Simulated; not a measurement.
# Au4Br4, a composed functional: a self-consistent calculation at fixed positions

Program: an electronic-structure code (development build), plane waves with its own PAW datasets. The cell is strained, with displaced atoms. It was generated, and needn't be a real material.

## Input

Lengths are in Å, energies in eV and positions fractional. Keys for the starting density, mixing and convergence are left out.

```yaml
crystal:
  lattice:
    - [-3.526278, 3.54409, 4.702914]
    - [3.391078, -3.453904, 4.53385]
    - [3.539542, 3.467168, -4.635264]
  atoms:
    - { symbol: Au, position: [0.997184, 0.996517, 0.000947] }
    - { symbol: Au, position: [0.011805, 0.519251, 0.017501] }
    - { symbol: Au, position: [0.508378, 0.005588, 0.508661] }
    - { symbol: Au, position: [0.014476, 0.022495, 0.519549] }
    - { symbol: Br, position: [0.423776, 0.17259, 0.24634] }
    - { symbol: Br, position: [0.173696, 0.421537, 0.731146] }
    - { symbol: Br, position: [0.560555, 0.821825, 0.742439] }
    - { symbol: Br, position: [0.830807, 0.579325, 0.255665] }
kpoints:
  mp_grid: { grid: [3, 4, 4], shift: [0.5, 0.5, 0.5] }
magnetization:
  spin_polarized: false
scf:
  occupations: { method: fermi_dirac }
  lower_state_search: "off"
hamiltonian:
  pseudopotentials: { kind: paw }
  xc:
    exchange: { pbe: { weight: 1.0, kappa: 0.781, mu: 0.2632 } }
    correlation: pbe
basis:
  ecutwfc: 420
```

## Result

- Free energy: -64090.1386 eV per cell, -8011.2673 eV per atom (its zero depends on the PAW datasets)
- Energy extrapolated to zero smearing: -64090.1386 eV per cell
- Valence electrons: 104
- k-points at the start of the run: 24
- Spin: not polarised

Electrons near each atom are the smooth valence density's integral over a sphere (radii in Å: Au 1.40, Br 1.40). The spheres may overlap, only waves up to 11 Å⁻¹ are summed, and the values aren't ionic charges.

| Atom | Electrons |
|---|---|
| Au 1 | 17.80 |
| Au 2 | 17.80 |
| Au 3 | 17.91 |
| Au 4 | 18.00 |
| Br 5 | 6.22 |
| Br 6 | 6.36 |
| Br 7 | 6.23 |
| Br 8 | 6.22 |

Long-wave Fourier components of the smooth valence density, as its integral over the cell times exp(-iG·r), in electrons:

| h k l | d, Å | Re | Im |
|---|---|---|---|
| 1 0 0 | 5.636 | 27.9 | -2.10 |
| 1 0 -1 | 5.621 | 27.4 | 1.10 |
| 0 1 -1 | 5.532 | -27.4 | 0.65 |
| 0 1 0 | 5.465 | 27.8 | -0.44 |
| 0 0 1 | 4.938 | -0.83 | 0.92 |
| 1 -1 0 | 4.917 | -0.37 | 0.25 |
| 1 1 -1 | 4.616 | 0.11 | 2.64 |
| 1 -1 1 | 3.505 | -14.1 | 0.00 |
| 1 -1 -1 | 3.464 | 14.3 | -4.23 |
| 2 0 -1 | 3.425 | -10.7 | 1.51 |
| 1 1 -2 | 3.384 | 10.4 | -0.30 |
| 1 1 0 | 3.360 | -10.9 | 0.86 |
| 0 2 -1 | 3.309 | 10.6 | 0.95 |
| 2 -1 0 | 2.986 | 25.9 | -1.12 |

This state isn't known to be the ground state.
